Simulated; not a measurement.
# Rb4P6, r2SCAN: a self-consistent calculation at fixed positions

Program: an electronic-structure code (development build), plane waves with its own PAW datasets. The cell is a known structure type with other elements put in, at an estimated volume. It was generated, and needn't be a real material.

## Input

Lengths are in Å, energies in eV and positions fractional. Keys for the starting density, mixing and convergence are left out.

```yaml
crystal:
  lattice:
    - [-4.903695, 0.0, 4.641103]
    - [4.903695, 0.0, 4.641103]
    - [0.0, 7.375705, 4.641103]
  atoms:
    - { symbol: Rb, position: [0.75, 0.25, 0.5] }
    - { symbol: Rb, position: [0.25, 0.75, 0.5] }
    - { symbol: P, position: [0.1246, 0.1246, 0.1424] }
    - { symbol: P, position: [0.267, 0.267, 0.8576] }
    - { symbol: P, position: [0.8754, 0.8754, 0.8576] }
    - { symbol: P, position: [0.733, 0.733, 0.1424] }
    - { symbol: P, position: [0.8565, 0.8565, 0.287] }
    - { symbol: P, position: [0.1435, 0.1435, 0.713] }
    - { symbol: Rb, position: [0.71227, 0.28773, 0.0] }
    - { symbol: Rb, position: [0.28773, 0.71227, 0.0] }
kpoints:
  mp_grid: { grid: [3, 3, 3], shift: [0.0, 0.0, 0.0] }
magnetization:
  spin_polarized: false
scf:
  occupations: { method: gaussian, width: 0.1102 }
  lower_state_search: "off"
hamiltonian:
  pseudopotentials: { kind: paw }
  xc: r2scan
basis:
  ecutwfc: 500
```

## Result

- Free energy: -17672.4899 eV per cell, -1767.2490 eV per atom (its zero depends on the PAW datasets)
- Energy extrapolated to zero smearing: -17672.4899 eV per cell
- Valence electrons: 66
- k-points at the start of the run: 8
- Spin: not polarised

Electrons near each atom are the smooth valence density's integral over a sphere (radii in Å: Rb 1.40, P 1.39). The spheres may overlap, only waves up to 11 Å⁻¹ are summed, and the values aren't ionic charges.

| Atom | Electrons |
|---|---|
| Rb 1 | 7.45 |
| Rb 2 | 7.45 |
| P 3 | 4.84 |
| P 4 | 4.84 |
| P 5 | 4.84 |
| P 6 | 4.84 |
| P 7 | 4.82 |
| P 8 | 4.82 |
| Rb 9 | 7.47 |
| Rb 10 | 7.47 |

Long-wave Fourier components of the smooth valence density, as its integral over the cell times exp(-iG·r), in electrons:

| h k l | d, Å | Re | Im |
|---|---|---|---|
| 0 0 1 | 7.376 | 8.81 | 0.00 |
| 1 0 0 | 6.132 | 6.41 | 0.00 |
| 0 1 0 | 6.132 | 6.41 | 0.00 |
| 0 1 1 | 6.132 | 6.41 | 0.00 |
| 1 0 1 | 6.132 | 6.41 | 0.00 |
| 1 -1 0 | 4.904 | -3.43 | 0.00 |
| 1 1 1 | 4.641 | -3.97 | 0.00 |
| 1 -1 -1 | 4.084 | 6.96 | 0.00 |
| 1 -1 1 | 4.084 | 6.96 | 0.00 |
| 0 1 2 | 3.973 | -6.98 | 0.00 |
| 0 1 -1 | 3.973 | -6.98 | 0.00 |
| 1 0 2 | 3.973 | -6.98 | 0.00 |
| 1 0 -1 | 3.973 | -6.98 | 0.00 |
| 1 1 0 | 3.928 | 14.9 | 0.00 |

This state isn't known to be the ground state.
